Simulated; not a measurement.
# La6I6Ru2, a composed functional: a self-consistent calculation at fixed positions

Program: an electronic-structure code (development build), plane waves with its own PAW datasets. The cell is strained, with displaced atoms. It was generated, and needn't be a real material.

## Input

Lengths are in Å, energies in eV and positions fractional. Keys for the starting density, mixing and convergence are left out.

```yaml
crystal:
  lattice:
    - [9.26420666, 0.06801747, 0.05713353]
    - [0.03164563, 4.46764055, -0.05230373]
    - [-0.66288489, -0.15551633, 12.40220361]
  atoms:
    - { symbol: La, position: [0.10191894, 0.25042623, 0.89556976] }
    - { symbol: La, position: [0.89332241, 0.74105417, 0.1091682] }
    - { symbol: La, position: [0.12960941, 0.25533402, 0.33840298] }
    - { symbol: La, position: [0.88108016, 0.75619526, 0.66786868] }
    - { symbol: La, position: [0.31902911, 0.75546967, 0.1269692] }
    - { symbol: La, position: [0.67411736, 0.25592097, 0.88186207] }
    - { symbol: I, position: [0.39313005, 0.76847627, 0.86862443] }
    - { symbol: I, position: [0.60836558, 0.23352074, 0.13774295] }
    - { symbol: I, position: [0.37348413, 0.76404395, 0.38054971] }
    - { symbol: I, position: [0.62907608, 0.24187815, 0.61886089] }
    - { symbol: I, position: [0.13399736, 0.23233603, 0.62216514] }
    - { symbol: I, position: [0.8586064, 0.74341621, 0.37376014] }
    - { symbol: Ru, position: [0.11256, 0.2407429, 0.12852728] }
    - { symbol: Ru, position: [0.88275334, 0.75308608, 0.86339668] }
kpoints:
  mp_grid: { grid: [2, 4, 2], shift: [0.0, 0.0, 0.5] }
magnetization:
  spin_polarized: false
scf:
  occupations: { method: gaussian, width: 0.0887 }
  lower_state_search: "off"
hamiltonian:
  pseudopotentials: { kind: paw }
  xc: { exchange: { b88: 0.65, slater: 0.35 }, correlation: pbe }
basis:
  ecutwfc: 420
```

## Result

- Free energy: -93474.7598 eV per cell, -6676.7686 eV per atom (its zero depends on the PAW datasets)
- Energy extrapolated to zero smearing: -93474.7489 eV per cell
- Valence electrons: 200
- k-points at the start of the run: 8
- Spin: not polarised

Electrons near each atom are the smooth valence density's integral over a sphere (radii in Å: La 1.40, I 1.40, Ru 1.40). The spheres may overlap, only waves up to 11 Å⁻¹ are summed, and the values aren't ionic charges.

| Atom | Electrons |
|---|---|
| La 1 | 8.23 |
| La 2 | 8.22 |
| La 3 | 8.32 |
| La 4 | 8.44 |
| La 5 | 8.24 |
| La 6 | 8.22 |
| I 7 | 15.12 |
| I 8 | 15.12 |
| I 9 | 15.14 |
| I 10 | 15.12 |
| I 11 | 15.12 |
| I 12 | 15.11 |
| Ru 13 | 15.27 |
| Ru 14 | 15.35 |

Long-wave Fourier components of the smooth valence density, as its integral over the cell times exp(-iG·r), in electrons:

| h k l | d, Å | Re | Im |
|---|---|---|---|
| 0 0 1 | 12.403 | 15.7 | -0.69 |
| 1 0 0 | 9.254 | 17.1 | 0.72 |
| 1 0 -1 | 7.590 | 13.8 | -1.07 |
| 1 0 1 | 7.255 | -14.3 | 1.11 |
| 0 0 2 | 6.202 | -7.52 | 0.13 |
| 1 0 -2 | 5.267 | -6.09 | -0.24 |
| 1 0 2 | 5.043 | -0.42 | -3.26 |
| 2 0 0 | 4.627 | -0.90 | -0.37 |
| 0 1 0 | 4.466 | 6.28 | 0.05 |
| 2 0 -1 | 4.403 | 4.42 | -1.57 |
| 2 0 1 | 4.270 | 8.19 | 1.69 |
| 0 1 -1 | 4.235 | -3.27 | -1.07 |
| 0 1 1 | 4.170 | 3.72 | 1.08 |
| 0 0 3 | 4.135 | -8.20 | 0.72 |

This state isn't known to be the ground state.
